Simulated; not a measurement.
# Fe2C2O6, PBE +U: a self-consistent calculation at fixed positions

Program: an electronic-structure code (development build), plane waves with its own PAW datasets. The cell matches entry 9016082 of the Crystallography Open Database, at 0.993 times its volume per atom.

## Input

Lengths are in Å, energies in eV and positions fractional. Keys for the starting density, mixing and convergence are left out.

```yaml
crystal:
  lattice:
    - [2.31948276, 1.33915462, 5.02804005]
    - [-2.31948276, 1.33915462, 5.02804005]
    - [0.0, -2.67830924, 5.02804005]
  atoms:
    - { symbol: Fe, position: [0.0, 0.0, 0.0], spin: 4.0 }
    - { symbol: Fe, position: [0.5, 0.5, 0.5], spin: -4.0 }
    - { symbol: C, position: [0.25, 0.25, 0.25] }
    - { symbol: C, position: [0.75, 0.75, 0.75] }
    - { symbol: O, position: [0.525, 0.975, 0.25] }
    - { symbol: O, position: [0.25, 0.525, 0.975] }
    - { symbol: O, position: [0.975, 0.25, 0.525] }
    - { symbol: O, position: [0.475, 0.025, 0.75] }
    - { symbol: O, position: [0.75, 0.475, 0.025] }
    - { symbol: O, position: [0.025, 0.75, 0.475] }
  symmetry: { detect: false, time_reversal: true }
kpoints:
  mp_grid: { grid: [5, 5, 5], shift: [0.0, 0.0, 0.0] }
magnetization:
  spin_polarized: true
scf:
  occupations: { method: fermi_dirac }
  lower_state_search: "off"
hamiltonian:
  pseudopotentials: { kind: paw }
  xc: pbe
  hubbard:
    projectors: all-electron-ortho-atomic
    sites: [{ species: Fe, l: d, u_eff: 6.1 }]
basis:
  ecutwfc: 420
```

## Result

- Free energy: -12862.3430 eV per cell, -1286.2343 eV per atom (its zero depends on the PAW datasets)
- Energy extrapolated to zero smearing: -12862.3430 eV per cell
- Valence electrons: 76
- k-points at the start of the run: 63
- Spin: collinear
- Total spin moment of the cell: about 0.0 μB

Electrons near each atom are the smooth valence density's integral over a sphere (radii in Å: Fe 1.40, C 1.06, O 0.95). The spheres may overlap, only waves up to 11 Å⁻¹ are summed, and the values aren't ionic charges. The spin moments are the program's own, from other spheres that don't overlap.

| Atom | Electrons | Spin moment, μB |
|---|---|---|
| Fe 1 | 15.38 | 3.48 |
| Fe 2 | 15.38 | -3.48 |
| C 3 | 6.09 | 0.00 |
| C 4 | 6.09 | 0.00 |
| O 5 | 6.03 | 0.00 |
| O 6 | 6.03 | 0.00 |
| O 7 | 6.03 | 0.00 |
| O 8 | 6.03 | 0.00 |
| O 9 | 6.03 | 0.00 |
| O 10 | 6.03 | 0.00 |

Long-wave Fourier components of the smooth valence density, as its integral over the cell times exp(-iG·r), in electrons:

| h k l | d, Å | Re | Im |
|---|---|---|---|
| 0 0 1 | 3.882 | -0.03 | 0.00 |
| 0 1 0 | 3.882 | 0.03 | 0.00 |
| 1 1 0 | 3.546 | 13.1 | 0.00 |
| 0 1 1 | 3.546 | 13.0 | 0.00 |
| 1 0 1 | 3.546 | 13.1 | 0.00 |
| 1 1 2 | 2.749 | 30.9 | 0.00 |
| 1 2 1 | 2.749 | 30.9 | 0.00 |
| 2 1 1 | 2.749 | 30.9 | 0.00 |
| 2 2 2 | 2.514 | -6.43 | 0.00 |
| 2 2 1 | 2.412 | 0.18 | 0.00 |
| 2 1 2 | 2.412 | -0.18 | 0.00 |
| 0 1 -1 | 2.320 | 12.8 | 0.00 |
| 1 0 -1 | 2.320 | 12.7 | 0.00 |
| 1 -1 0 | 2.320 | 12.7 | 0.00 |

This state isn't known to be the ground state.
